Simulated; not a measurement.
# H4Bi2Cu2O16Ir, r2SCAN: a self-consistent calculation at fixed positions

Program: an electronic-structure code (development build), plane waves with its own PAW datasets. The cell is a crystal's, with a point defect. It was generated, and needn't be a real material.

## Input

Lengths are in Å, energies in eV and positions fractional. Keys for the starting density, mixing and convergence are left out.

```yaml
crystal:
  lattice:
    - [6.212912, 0.069535, 0.061593]
    - [-2.235472, 3.599924, 4.310478]
    - [1.947164, -7.845594, 4.372973]
  atoms:
    - { symbol: H, position: [0.00586, 0.995647, 0.389276] }
    - { symbol: H, position: [0.038108, 0.500314, 0.893263] }
    - { symbol: H, position: [0.392979, 0.747559, 0.159927] }
    - { symbol: H, position: [0.376266, 0.236248, 0.6638] }
    - { symbol: Bi, position: [0.747598, 0.404884, 0.27745] }
    - { symbol: Bi, position: [0.698897, 0.894953, 0.790986] }
    - { symbol: Cu, position: [0.195495, 0.077315, 0.006551] }
    - { symbol: Cu, position: [0.20565, 0.63709, 0.530818] }
    - { symbol: O, position: [0.174744, 0.966313, 0.19783] }
    - { symbol: O, position: [0.148086, 0.471666, 0.702503] }
    - { symbol: O, position: [0.95825, 0.2371, 0.385018] }
    - { symbol: O, position: [0.951818, 0.700026, 0.888527] }
    - { symbol: O, position: [0.794384, 0.742474, 0.376082] }
    - { symbol: O, position: [0.785364, 0.245242, 0.880066] }
    - { symbol: O, position: [0.188072, 0.742473, 0.348719] }
    - { symbol: O, position: [0.217934, 0.264477, 0.84695] }
    - { symbol: O, position: [0.523315, 0.50109, 0.12829] }
    - { symbol: O, position: [0.498895, 0.000547, 0.62636] }
    - { symbol: O, position: [0.651953, 0.952045, 0.150641] }
    - { symbol: O, position: [0.614455, 0.438456, 0.65415] }
    - { symbol: O, position: [0.030311, 0.527104, 0.100836] }
    - { symbol: O, position: [0.03198, 0.019077, 0.606355] }
    - { symbol: O, position: [0.366654, 0.242138, 0.444553] }
    - { symbol: O, position: [0.385594, 0.761789, 0.959949] }
    - { symbol: Ir, position: [0.865502, 0.200154, 0.599523] }
kpoints:
  mp_grid: { grid: [3, 3, 2], shift: [0.5, 0.0, 0.0] }
magnetization:
  spin_polarized: false
scf:
  occupations: { method: fermi_dirac, width: 0.0995 }
  lower_state_search: "off"
hamiltonian:
  pseudopotentials: { kind: paw }
  xc: r2scan
basis:
  ecutwfc: 500
```

## Result

- Free energy: -59133.5275 eV per cell, -2365.3411 eV per atom (its zero depends on the PAW datasets)
- Energy extrapolated to zero smearing: -59133.0440 eV per cell
- Valence electrons: 185
- k-points at the start of the run: 10
- Spin: not polarised

Electrons near each atom are the smooth valence density's integral over a sphere (radii in Å: H 0.66, Bi 1.40, Cu 1.40, O 0.95, Ir 1.40). The spheres may overlap, only waves up to 11 Å⁻¹ are summed, and the values aren't ionic charges.

| Atom | Electrons |
|---|---|
| H 1 | 0.39 |
| H 2 | 0.38 |
| H 3 | 0.33 |
| H 4 | 0.38 |
| Bi 5 | 12.71 |
| Bi 6 | 12.77 |
| Cu 7 | 18.08 |
| Cu 8 | 18.25 |
| O 9 | 5.27 |
| O 10 | 5.43 |
| O 11 | 5.53 |
| O 12 | 5.31 |
| O 13 | 5.54 |
| O 14 | 5.52 |
| O 15 | 5.31 |
| O 16 | 5.32 |
| O 17 | 5.25 |
| O 18 | 5.43 |
| O 19 | 5.24 |
| O 20 | 5.36 |
| O 21 | 5.33 |
| O 22 | 5.65 |
| O 23 | 5.24 |
| O 24 | 5.32 |
| Ir 25 | 16.27 |

Long-wave Fourier components of the smooth valence density, as its integral over the cell times exp(-iG·r), in electrons:

| h k l | d, Å | Re | Im |
|---|---|---|---|
| 0 0 1 | 8.828 | -10.5 | 11.2 |
| 1 0 0 | 5.756 | 23.2 | -7.13 |
| 0 1 0 | 5.545 | 6.57 | -7.84 |
| 0 1 -1 | 5.158 | 11.5 | -9.52 |
| 1 0 1 | 5.140 | -9.78 | -4.27 |
| 1 -1 1 | 4.854 | -5.74 | -16.6 |
| 1 -1 0 | 4.848 | -13.3 | 6.48 |
| 1 0 -1 | 4.556 | -5.61 | -7.46 |
| 0 0 2 | 4.414 | 13.6 | -10.6 |
| 0 1 1 | 4.339 | 21.5 | 11.2 |
| 1 -1 2 | 3.834 | 7.17 | 8.08 |
| 1 -1 -1 | 3.826 | 46.3 | -15.3 |
| 0 1 -2 | 3.826 | 13.6 | 2.79 |
| 1 0 2 | 3.748 | 5.10 | -35.1 |

This state isn't known to be the ground state.
